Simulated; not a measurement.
# F6Rb2CuH, PBE: a self-consistent calculation at fixed positions

Program: an electronic-structure code (development build), plane waves with its own PAW datasets. The cell is a crystal's, with a point defect. It was generated, and needn't be a real material.

## Input

Lengths are in Å, energies in eV and positions fractional. Keys for the starting density, mixing and convergence are left out.

```yaml
crystal:
  lattice:
    - [-3.095111, 3.408889, 4.571518]
    - [3.176274, -3.117657, 4.422876]
    - [2.87129, 2.893835, -4.365446]
  atoms:
    - { symbol: F, position: [0.171823, 0.192783, 0.968718] }
    - { symbol: F, position: [0.761509, 0.812391, 0.993405] }
    - { symbol: F, position: [0.20233, 0.15721, 0.379027] }
    - { symbol: F, position: [0.208081, 0.834983, 0.045433] }
    - { symbol: F, position: [0.838747, 0.826951, 0.642259] }
    - { symbol: F, position: [0.809098, 0.232199, 0.02739] }
    - { symbol: Rb, position: [0.735782, 0.259603, 0.500821] }
    - { symbol: Rb, position: [0.256068, 0.735449, 0.494114] }
    - { symbol: Cu, position: [0.001752, 0.001071, 6.2e-05] }
    - { symbol: H, position: [0.360275, 0.385592, 0.929061] }
kpoints:
  mp_grid: { grid: [4, 4, 4], shift: [0.0, 0.0, 0.5] }
magnetization:
  spin_polarized: false
scf:
  occupations: { method: fermi_dirac }
  lower_state_search: "off"
hamiltonian:
  pseudopotentials: { kind: paw }
  xc: pbe
basis:
  ecutwfc: 420
```

## Result

- Free energy: -18021.9892 eV per cell, -1802.1989 eV per atom (its zero depends on the PAW datasets)
- Energy extrapolated to zero smearing: -18021.9671 eV per cell
- Valence electrons: 80
- k-points at the start of the run: 32
- Spin: not polarised

Electrons near each atom are the smooth valence density's integral over a sphere (radii in Å: F 0.96, Rb 1.40, Cu 1.40, H 0.66). The spheres may overlap, only waves up to 11 Å⁻¹ are summed, and the values aren't ionic charges.

| Atom | Electrons |
|---|---|
| F 1 | 6.68 |
| F 2 | 6.67 |
| F 3 | 6.82 |
| F 4 | 6.75 |
| F 5 | 6.97 |
| F 6 | 6.65 |
| Rb 7 | 7.44 |
| Rb 8 | 7.44 |
| Cu 9 | 22.91 |
| H 10 | 0.39 |

Long-wave Fourier components of the smooth valence density, as its integral over the cell times exp(-iG·r), in electrons:

| h k l | d, Å | Re | Im |
|---|---|---|---|
| 1 0 0 | 5.314 | 28.6 | -0.82 |
| 0 1 0 | 5.061 | 30.6 | -1.20 |
| 0 1 -1 | 4.993 | 27.6 | -0.26 |
| 1 0 -1 | 4.958 | 29.3 | 0.44 |
| 1 -1 0 | 4.520 | 19.6 | -1.05 |
| 1 1 -1 | 4.489 | 19.0 | -1.32 |
| 0 0 1 | 4.200 | 21.1 | -0.69 |
| 2 0 -1 | 3.236 | 16.5 | -5.62 |
| 1 1 0 | 3.162 | 19.0 | -3.47 |
| 1 -1 1 | 3.140 | 16.7 | 6.99 |
| 0 2 -1 | 3.137 | 16.3 | 5.35 |
| 1 -1 -1 | 3.017 | 19.5 | -1.52 |
| 1 1 -2 | 2.980 | 15.5 | 2.23 |
| 2 -1 0 | 2.777 | 11.4 | -1.58 |

This state isn't known to be the ground state.
